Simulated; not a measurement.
# TiSe, r2SCANh: a self-consistent calculation at fixed positions

Program: an electronic-structure code (development build), plane waves with its own PAW datasets. The cell is a known structure type with other elements put in, at an estimated volume. It was generated, and needn't be a real material.

## Input

Lengths are in Å, energies in eV and positions fractional. Keys for the starting density, mixing and convergence are left out.

```yaml
crystal:
  lattice:
    - [0.0, 2.682719, 2.682719]
    - [2.682719, 0.0, 2.682719]
    - [2.682719, 2.682719, 0.0]
  atoms:
    - { symbol: Ti, position: [0.0, 0.0, 0.0], spin: 1.0 }
    - { symbol: Se, position: [0.5, 0.5, 0.5] }
kpoints:
  mp_grid: { grid: [4, 4, 4], shift: [0, 0, 0] }
magnetization:
  spin_polarized: true
scf:
  occupations: { method: fermi_dirac }
hamiltonian:
  pseudopotentials: { kind: paw }
  xc: r2scanh
basis:
  ecutwfc: 500
```

## Result

The hybrid ran on the mesh above. Its free energy and density were then corrected to a 6×6×6 mesh, by adding the change that an r2SCAN run showed between the two meshes.

- Free energy: -7983.9121 eV per cell, -3991.9561 eV per atom (its zero depends on the PAW datasets)
- Valence electrons: 28
- Spin: collinear
- Total spin moment of the cell: about 1.9 μB

Electrons near each atom are the smooth valence density's integral over a sphere (radii in Å: Ti 1.40, Se 1.40). The spheres may overlap, only waves up to 11 Å⁻¹ are summed, and the values aren't ionic charges. The spin moments are the program's own, from other spheres that don't overlap.

| Atom | Electrons | Spin moment, μB |
|---|---|---|
| Ti 1 | 10.82 | 1.53 |
| Se 2 | 15.36 | 0.01 |

Long-wave Fourier components of the smooth valence density, as the integral over the cell of the density times exp(-iG·r), in electrons:

| h k l | d, Å | Re | Im |
|---|---|---|---|
| 0 0 1 | 3.098 | -3.64 | 0.00 |
| 0 1 0 | 3.098 | -3.68 | 0.00 |
| 1 0 0 | 3.098 | -3.68 | 0.00 |
| 1 1 1 | 3.098 | -3.68 | 0.00 |
| 0 1 1 | 2.683 | 16.8 | 0.00 |
| 1 0 1 | 2.683 | 16.8 | 0.00 |
| 1 1 0 | 2.683 | 16.8 | 0.00 |
| 0 1 -1 | 1.897 | 12.0 | 0.00 |
| 1 0 -1 | 1.897 | 12.0 | 0.00 |
| 1 1 2 | 1.897 | 12.0 | 0.00 |
| 1 2 1 | 1.897 | 11.8 | 0.00 |
| 1 -1 0 | 1.897 | 11.8 | 0.00 |
| 2 1 1 | 1.897 | 11.8 | 0.00 |
| 0 1 2 | 1.618 | -2.53 | 0.00 |

This state isn't known to be the ground state. The atoms' spin moments are those before the correction to the finer mesh.
